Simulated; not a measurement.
# Fe4Ba4O8, a composed functional: a self-consistent calculation at fixed positions

Program: an electronic-structure code (development build), plane waves with its own PAW datasets. The cell is a known structure type with other elements put in, at an estimated volume. It was generated, and needn't be a real material.

## Input

Lengths are in Å, energies in eV and positions fractional. Keys for the starting density, mixing and convergence are left out.

```yaml
crystal:
  lattice:
    - [6.20993672, 0.0, 0.0]
    - [0.0, 7.81278451, 0.0]
    - [0.0, 0.0, 5.88695948]
  atoms:
    - { symbol: Fe, position: [0.075, 0.128, 0.0] }
    - { symbol: Fe, position: [0.925, 0.872, 0.5] }
    - { symbol: Fe, position: [0.425, 0.628, 0.5] }
    - { symbol: Fe, position: [0.575, 0.372, 0.0] }
    - { symbol: Ba, position: [0.4, 0.135, 0.5] }
    - { symbol: Ba, position: [0.6, 0.865, 0.0] }
    - { symbol: Ba, position: [0.1, 0.635, 0.0] }
    - { symbol: Ba, position: [0.9, 0.365, 0.5] }
    - { symbol: O, position: [0.05, 0.1, 0.33] }
    - { symbol: O, position: [0.95, 0.9, 0.83] }
    - { symbol: O, position: [0.45, 0.6, 0.83] }
    - { symbol: O, position: [0.55, 0.4, 0.33] }
    - { symbol: O, position: [0.38, 0.125, 0.9] }
    - { symbol: O, position: [0.62, 0.875, 0.4] }
    - { symbol: O, position: [0.12, 0.625, 0.4] }
    - { symbol: O, position: [0.88, 0.375, 0.9] }
kpoints:
  mp_grid: { grid: [3, 3, 3], shift: [0.5, 0.5, 0.5] }
magnetization:
  spin_polarized: false
scf:
  occupations: { method: fermi_dirac }
  lower_state_search: "off"
hamiltonian:
  pseudopotentials: { kind: paw }
  xc:
    exchange: { pbe: { weight: 1.0, kappa: 0.577, mu: 0.1181 } }
    correlation: pbesol
basis:
  ecutwfc: 420
```

## Result

- Free energy: -45678.2698 eV per cell, -2854.8919 eV per atom (its zero depends on the PAW datasets)
- Energy extrapolated to zero smearing: -45677.8177 eV per cell
- Valence electrons: 152
- k-points at the start of the run: 8
- Spin: not polarised

Electrons near each atom are the smooth valence density's integral over a sphere (radii in Å: Fe 1.40, Ba 1.40, O 0.95). The spheres may overlap, only waves up to 11 Å⁻¹ are summed, and the values aren't ionic charges.

| Atom | Electrons |
|---|---|
| Fe 1 | 15.51 |
| Fe 2 | 15.51 |
| Fe 3 | 15.51 |
| Fe 4 | 15.51 |
| Ba 5 | 7.55 |
| Ba 6 | 7.55 |
| Ba 7 | 7.55 |
| Ba 8 | 7.55 |
| O 9 | 5.58 |
| O 10 | 5.58 |
| O 11 | 5.58 |
| O 12 | 5.58 |
| O 13 | 5.57 |
| O 14 | 5.57 |
| O 15 | 5.57 |
| O 16 | 5.57 |

Long-wave Fourier components of the smooth valence density, as its integral over the cell times exp(-iG·r), in electrons:

| h k l | d, Å | Re | Im |
|---|---|---|---|
| 1 1 0 | 4.861 | 26.0 | 0.00 |
| 1 -1 0 | 4.861 | 26.0 | 0.00 |
| 0 1 1 | 4.702 | -2.20 | -27.1 |
| 0 1 -1 | 4.702 | 2.20 | -27.1 |
| 0 2 0 | 3.906 | 1.86 | 0.00 |
| 1 1 1 | 3.748 | 1.31 | -13.8 |
| 1 1 -1 | 3.748 | -1.31 | -13.8 |
| 1 -1 1 | 3.748 | 1.31 | -13.8 |
| 1 -1 -1 | 3.748 | -1.31 | -13.8 |
| 1 2 0 | 3.307 | -50.0 | 0.00 |
| 1 -2 0 | 3.307 | 50.0 | 0.00 |
| 2 0 0 | 3.105 | 47.9 | 0.00 |
| 0 0 2 | 2.943 | 54.4 | 32.0 |
| 2 1 0 | 2.885 | -10.3 | 0.00 |

This state isn't known to be the ground state.
